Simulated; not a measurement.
# Mg8Au4, r2SCAN: a self-consistent calculation at fixed positions

Program: an electronic-structure code (development build), plane waves with its own PAW datasets. The cell is strained, with displaced atoms. It was generated, and needn't be a real material.

## Input

Lengths are in Å, energies in eV and positions fractional. Keys for the starting density, mixing and convergence are left out.

```yaml
crystal:
  lattice:
    - [6.23667, -0.055508, -0.015804]
    - [-0.041036, 4.593245, -0.016683]
    - [-0.021341, -0.030472, 8.315406]
  atoms:
    - { symbol: Mg, position: [0.818084, 0.258229, 0.070409] }
    - { symbol: Mg, position: [0.719543, 0.755643, 0.573777] }
    - { symbol: Mg, position: [0.320182, 0.247593, 0.436229] }
    - { symbol: Mg, position: [0.221203, 0.738883, 0.919724] }
    - { symbol: Au, position: [0.283917, 0.25185, 0.114892] }
    - { symbol: Au, position: [0.214938, 0.745827, 0.610395] }
    - { symbol: Au, position: [0.8029, 0.230202, 0.378872] }
    - { symbol: Au, position: [0.72772, 0.735065, 0.907734] }
    - { symbol: Mg, position: [0.452507, 0.285692, 0.773143] }
    - { symbol: Mg, position: [0.026019, 0.76193, 0.290911] }
    - { symbol: Mg, position: [0.977052, 0.272819, 0.739778] }
    - { symbol: Mg, position: [0.55854, 0.749302, 0.229642] }
kpoints:
  mp_grid: { grid: [3, 4, 2], shift: [0.5, 0.5, 0.0] }
magnetization:
  spin_polarized: false
scf:
  occupations: { method: fermi_dirac }
  lower_state_search: "off"
hamiltonian:
  pseudopotentials: { kind: paw }
  xc: r2scan
basis:
  ecutwfc: 500
```

## Result

- Free energy: -68070.8115 eV per cell, -5672.5676 eV per atom (its zero depends on the PAW datasets)
- Energy extrapolated to zero smearing: -68070.7596 eV per cell
- Valence electrons: 156
- k-points at the start of the run: 12
- Spin: not polarised

Electrons near each atom are the smooth valence density's integral over a sphere (radii in Å: Mg 1.40, Au 1.40). The spheres may overlap, only waves up to 11 Å⁻¹ are summed, and the values aren't ionic charges.

| Atom | Electrons |
|---|---|
| Mg 1 | 9.06 |
| Mg 2 | 8.92 |
| Mg 3 | 8.96 |
| Mg 4 | 9.00 |
| Au 5 | 17.86 |
| Au 6 | 17.92 |
| Au 7 | 17.93 |
| Au 8 | 17.90 |
| Mg 9 | 8.90 |
| Mg 10 | 8.94 |
| Mg 11 | 8.90 |
| Mg 12 | 8.89 |

Long-wave Fourier components of the smooth valence density, as its integral over the cell times exp(-iG·r), in electrons:

| h k l | d, Å | Re | Im |
|---|---|---|---|
| 0 0 1 | 8.315 | 0.92 | -1.59 |
| 1 0 0 | 6.236 | 3.88 | 0.15 |
| 1 0 -1 | 5.001 | -11.3 | 2.46 |
| 1 0 1 | 4.976 | -1.33 | 1.82 |
| 0 1 0 | 4.593 | -3.18 | 0.30 |
| 0 0 2 | 4.158 | 0.42 | 2.25 |
| 0 1 -1 | 4.033 | 15.5 | 4.41 |
| 0 1 1 | 4.008 | -23.1 | -6.76 |
| 1 -1 0 | 3.730 | 4.81 | 1.85 |
| 1 1 0 | 3.667 | -1.82 | 1.02 |
| 1 0 -2 | 3.468 | 24.4 | -1.09 |
| 1 0 2 | 3.451 | -26.2 | 3.96 |
| 1 -1 1 | 3.407 | 16.4 | -0.90 |
| 1 -1 -1 | 3.400 | 12.3 | 2.86 |

This state isn't known to be the ground state.
